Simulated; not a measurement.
# Cl2, PBE: a self-consistent calculation at fixed positions

Program: an electronic-structure code (development build), plane waves with its own PAW datasets. The system is an isolated atom, molecule or cluster in a periodic box.

## Input

Lengths are in Å, energies in eV and positions fractional. Keys for the starting density, mixing and convergence are left out.

```yaml
crystal:
  lattice:
    - [9.075805, 0.0, 0.0]
    - [0.0, 10.796256, 0.0]
    - [0.0, 0.0, 7.15448]
  atoms:
    - { symbol: Cl, position: [0.179061, 0.641408, 0.433988] }
    - { symbol: Cl, position: [0.056997, 0.45643, 0.618473] }
kpoints:
  mp_grid: { grid: [1, 1, 1], shift: [0.0, 0.0, 0.0] }
magnetization:
  spin_polarized: false
scf:
  occupations: { method: fermi_dirac }
  lower_state_search: "off"
hamiltonian:
  pseudopotentials: { kind: paw }
  xc: pbe
basis:
  ecutwfc: 420
```

## Result

- Free energy: -2157.3701 eV per cell, -1078.6850 eV per atom (its zero depends on the PAW datasets)
- Energy extrapolated to zero smearing: -2157.3195 eV per cell
- Valence electrons: 14
- k-points at the start of the run: 1
- Spin: not polarised

Electrons near each atom are the smooth valence density's integral over a sphere (radii in Å: Cl 1.28). The spheres may overlap, only waves up to 11 Å⁻¹ are summed, and the values aren't ionic charges.

| Atom | Electrons |
|---|---|
| Cl 1 | 5.84 |
| Cl 2 | 5.84 |

Long-wave Fourier components of the smooth valence density, as its integral over the cell times exp(-iG·r), in electrons:

| h k l | d, Å | Re | Im |
|---|---|---|---|
| 0 1 0 | 10.796 | -10.6 | 3.35 |
| 1 0 0 | 9.076 | 8.81 | -8.07 |
| 0 0 1 | 7.154 | -10.1 | 1.69 |
| 1 1 0 | 6.947 | -3.51 | 6.10 |
| 1 -1 0 | 6.947 | -10.8 | 4.99 |
| 0 1 1 | 5.964 | 10.2 | -5.22 |
| 0 1 -1 | 5.964 | 4.68 | -0.67 |
| 1 0 1 | 5.619 | -6.78 | 8.66 |
| 1 0 -1 | 5.619 | -5.48 | 3.56 |
| 0 2 0 | 5.398 | 3.69 | -2.60 |
| 1 1 1 | 4.984 | 3.43 | -9.19 |
| 1 1 -1 | 4.984 | 0.23 | -0.28 |
| 1 -1 1 | 4.984 | 6.30 | -4.30 |
| 1 -1 -1 | 4.984 | 9.47 | -2.62 |

This state isn't known to be the ground state.
